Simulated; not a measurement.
# BaTiO3, r2SCAN: a self-consistent calculation at fixed positions

Program: an electronic-structure code (development build), plane waves with its own PAW datasets. The cell matches entry 9014774 of the Crystallography Open Database, at 0.981 times its volume per atom.

## Input

Lengths are in Å, energies in eV and positions fractional. Keys for the starting density, mixing and convergence are left out.

```yaml
crystal:
  lattice:
    - [-3.96460372, 0.0, 0.0]
    - [0.0, -2.81645846, 2.82291708]
    - [0.0, 2.81645846, 2.82291708]
  atoms:
    - { symbol: Ba, position: [0.0, 0.0, 0.0] }
    - { symbol: Ti, position: [0.5, 0.51, 0.51] }
    - { symbol: O, position: [0.0, 0.49, 0.49] }
    - { symbol: O, position: [0.5, 0.984, 0.49] }
    - { symbol: O, position: [0.5, 0.49, 0.984] }
kpoints:
  mp_grid: { grid: [5, 5, 5], shift: [0.0, 0.5, 0.5] }
magnetization:
  spin_polarized: false
scf:
  occupations: { method: gaussian, width: 0.086 }
  lower_state_search: "off"
hamiltonian:
  pseudopotentials: { kind: paw }
  xc: r2scan
basis:
  ecutwfc: 500
```

## Result

- Free energy: -10183.8085 eV per cell, -2036.7617 eV per atom (its zero depends on the PAW datasets)
- Energy extrapolated to zero smearing: -10183.8085 eV per cell
- Valence electrons: 40
- k-points at the start of the run: 27
- Spin: not polarised

Electrons near each atom are the smooth valence density's integral over a sphere (radii in Å: Ba 1.40, Ti 1.40, O 0.95). The spheres may overlap, only waves up to 11 Å⁻¹ are summed, and the values aren't ionic charges.

| Atom | Electrons |
|---|---|
| Ba 1 | 7.45 |
| Ti 2 | 11.83 |
| O 3 | 5.76 |
| O 4 | 5.76 |
| O 5 | 5.76 |

Long-wave Fourier components of the smooth valence density, as its integral over the cell times exp(-iG·r), in electrons:

| h k l | d, Å | Re | Im |
|---|---|---|---|
| 0 0 1 | 3.988 | -8.52 | 0.43 |
| 0 1 0 | 3.988 | -8.52 | 0.43 |
| 1 0 0 | 3.965 | -8.51 | 0.00 |
| 0 1 1 | 2.823 | 5.50 | -1.77 |
| 0 1 -1 | 2.817 | 5.45 | 0.00 |
| 1 0 1 | 2.812 | 5.43 | -0.88 |
| 1 0 -1 | 2.812 | 5.43 | 0.88 |
| 1 1 0 | 2.812 | 5.43 | -0.88 |
| 1 -1 0 | 2.812 | 5.43 | 0.88 |
| 1 1 1 | 2.300 | 6.97 | 2.38 |
| 1 -1 -1 | 2.300 | 6.97 | -2.38 |
| 1 1 -1 | 2.296 | 7.04 | 0.00 |
| 1 -1 1 | 2.296 | 7.04 | 0.00 |
| 0 0 2 | 1.994 | 14.6 | 0.80 |

This state isn't known to be the ground state.
